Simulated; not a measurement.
# Ge2Tm2Au2, PBEsol: a self-consistent calculation at fixed positions

Program: an electronic-structure code (development build), plane waves with its own PAW datasets. The cell is a known structure type with other elements put in, at an estimated volume. It was generated, and needn't be a real material.

## Input

Lengths are in Å, energies in eV and positions fractional. Keys for the starting density, mixing and convergence are left out.

```yaml
crystal:
  lattice:
    - [4.131573, 0.0, 0.0]
    - [-2.065787, 3.57805, 0.0]
    - [0.0, 0.0, 7.910626]
  atoms:
    - { symbol: Ge, position: [0.3333, 0.6667, 0.25] }
    - { symbol: Ge, position: [0.6666, 0.3333, 0.75] }
    - { symbol: Tm, position: [0.0, 0.0, 0.0] }
    - { symbol: Tm, position: [0.0, 0.0, 0.5] }
    - { symbol: Au, position: [0.3333, 0.6667, 0.75] }
    - { symbol: Au, position: [0.6666, 0.3333, 0.25] }
kpoints:
  mp_grid: { grid: [5, 5, 3], shift: [0.0, 0.0, 0.5] }
magnetization:
  spin_polarized: false
scf:
  occupations: { method: fermi_dirac }
  lower_state_search: "off"
hamiltonian:
  pseudopotentials: { kind: paw }
  xc: pbesol
basis:
  ecutwfc: 420
```

## Result

- Free energy: -60115.9978 eV per cell, -10019.3330 eV per atom (its zero depends on the PAW datasets)
- Energy extrapolated to zero smearing: -60115.6279 eV per cell
- Valence electrons: 112
- k-points at the start of the run: 18
- Spin: not polarised

Electrons near each atom are the smooth valence density's integral over a sphere (radii in Å: Ge 1.40, Tm 1.40, Au 1.40). The spheres may overlap, only waves up to 11 Å⁻¹ are summed, and the values aren't ionic charges.

| Atom | Electrons |
|---|---|
| Ge 1 | 13.51 |
| Ge 2 | 13.51 |
| Tm 3 | 20.91 |
| Tm 4 | 20.91 |
| Au 5 | 18.21 |
| Au 6 | 18.21 |

Long-wave Fourier components of the smooth valence density, as the integral over the cell of the density times exp(-iG·r), in electrons:

| h k l | d, Å | Re | Im |
|---|---|---|---|
| 0 0 2 | 3.955 | -14.5 | 0.00 |
| 0 1 0 | 3.578 | 10.5 | 0.00 |
| 1 0 0 | 3.578 | 10.5 | -0.01 |
| 1 -1 0 | 3.578 | 10.5 | -0.01 |
| 0 1 1 | 3.260 | -4.09 | 0.00 |
| 0 1 -1 | 3.260 | 4.09 | 0.00 |
| 1 0 1 | 3.260 | 4.09 | 0.00 |
| 1 0 -1 | 3.260 | -4.09 | 0.00 |
| 1 -1 1 | 3.260 | -4.09 | 0.00 |
| 1 -1 -1 | 3.260 | 4.09 | 0.00 |
| 0 1 2 | 2.653 | 48.5 | 0.00 |
| 0 1 -2 | 2.653 | 48.5 | 0.00 |
| 1 0 2 | 2.653 | 48.5 | 0.01 |
| 1 0 -2 | 2.653 | 48.5 | 0.01 |

This state isn't known to be the ground state. Spin polarisation was switched off, and a magnetic state may lie much lower.
